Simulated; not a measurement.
# ErSnPd2, PBE: a self-consistent calculation at fixed positions

Program: an electronic-structure code (development build), plane waves with its own PAW datasets. The cell matches entry 1524550 of the Crystallography Open Database, at 0.990 times its volume per atom.

## Input

Lengths are in Å, energies in eV and positions fractional. Keys for the starting density, mixing and convergence are left out.

```yaml
crystal:
  lattice:
    - [0.0, 3.33076141, 3.33076141]
    - [3.33076141, 0.0, 3.33076141]
    - [3.33076141, 3.33076141, 0.0]
  atoms:
    - { symbol: Er, position: [0.0, 0.0, 0.0], spin: 3.0 }
    - { symbol: Sn, position: [0.5, 0.5, 0.5] }
    - { symbol: Pd, position: [0.25, 0.25, 0.25], spin: 1.0 }
    - { symbol: Pd, position: [0.75, 0.75, 0.75], spin: 1.0 }
kpoints:
  mp_grid: { grid: [5, 5, 5], shift: [0.0, 0.0, 0.0] }
magnetization:
  spin_polarized: true
scf:
  occupations: { method: gaussian, width: 0.0475 }
hamiltonian:
  pseudopotentials: { kind: paw }
  xc: pbe
basis:
  ecutwfc: 420
```

## Result

- Free energy: -32060.2275 eV per cell, -8015.0569 eV per atom (its zero depends on the PAW datasets)
- Energy extrapolated to zero smearing: -32060.2239 eV per cell
- Valence electrons: 72
- k-points at the start of the run: 63 (the crystal's symmetry wasn't imposed)
- Spin: collinear
- Total spin moment of the cell: about 2.8 μB

Electrons near each atom are the smooth valence density's integral over a sphere (radii in Å: Er 1.40, Sn 1.40, Pd 1.40). The spheres may overlap, only waves up to 11 Å⁻¹ are summed, and the values aren't ionic charges. The spin moments are the program's own, from other spheres that don't overlap.

| Atom | Electrons | Spin moment, μB |
|---|---|---|
| Er 1 | 20.06 | 2.66 |
| Sn 2 | 12.34 | 0.01 |
| Pd 3 | 17.37 | 0.02 |
| Pd 4 | 17.37 | 0.02 |

Long-wave Fourier components of the smooth valence density, as its integral over the cell times exp(-iG·r), in electrons:

| h k l | d, Å | Re | Im |
|---|---|---|---|
| 0 0 1 | 3.846 | 6.82 | 0.00 |
| 0 1 0 | 3.846 | 6.82 | 0.00 |
| 1 0 0 | 3.846 | 6.82 | 0.00 |
| 1 1 1 | 3.846 | 6.83 | 0.00 |
| 0 1 1 | 3.331 | -0.92 | 0.00 |
| 1 0 1 | 3.331 | -0.92 | 0.00 |
| 1 1 0 | 3.331 | -0.92 | 0.00 |
| 0 1 -1 | 2.355 | 36.8 | 0.00 |
| 1 0 -1 | 2.355 | 36.8 | 0.00 |
| 1 1 2 | 2.355 | 36.8 | 0.00 |
| 1 2 1 | 2.355 | 36.8 | 0.00 |
| 1 -1 0 | 2.355 | 36.8 | 0.00 |
| 2 1 1 | 2.355 | 36.8 | 0.00 |
| 0 1 2 | 2.009 | 4.99 | 0.00 |

This state isn't known to be the ground state. An open f shell has many self-consistent states, and a run often ends in a higher one.
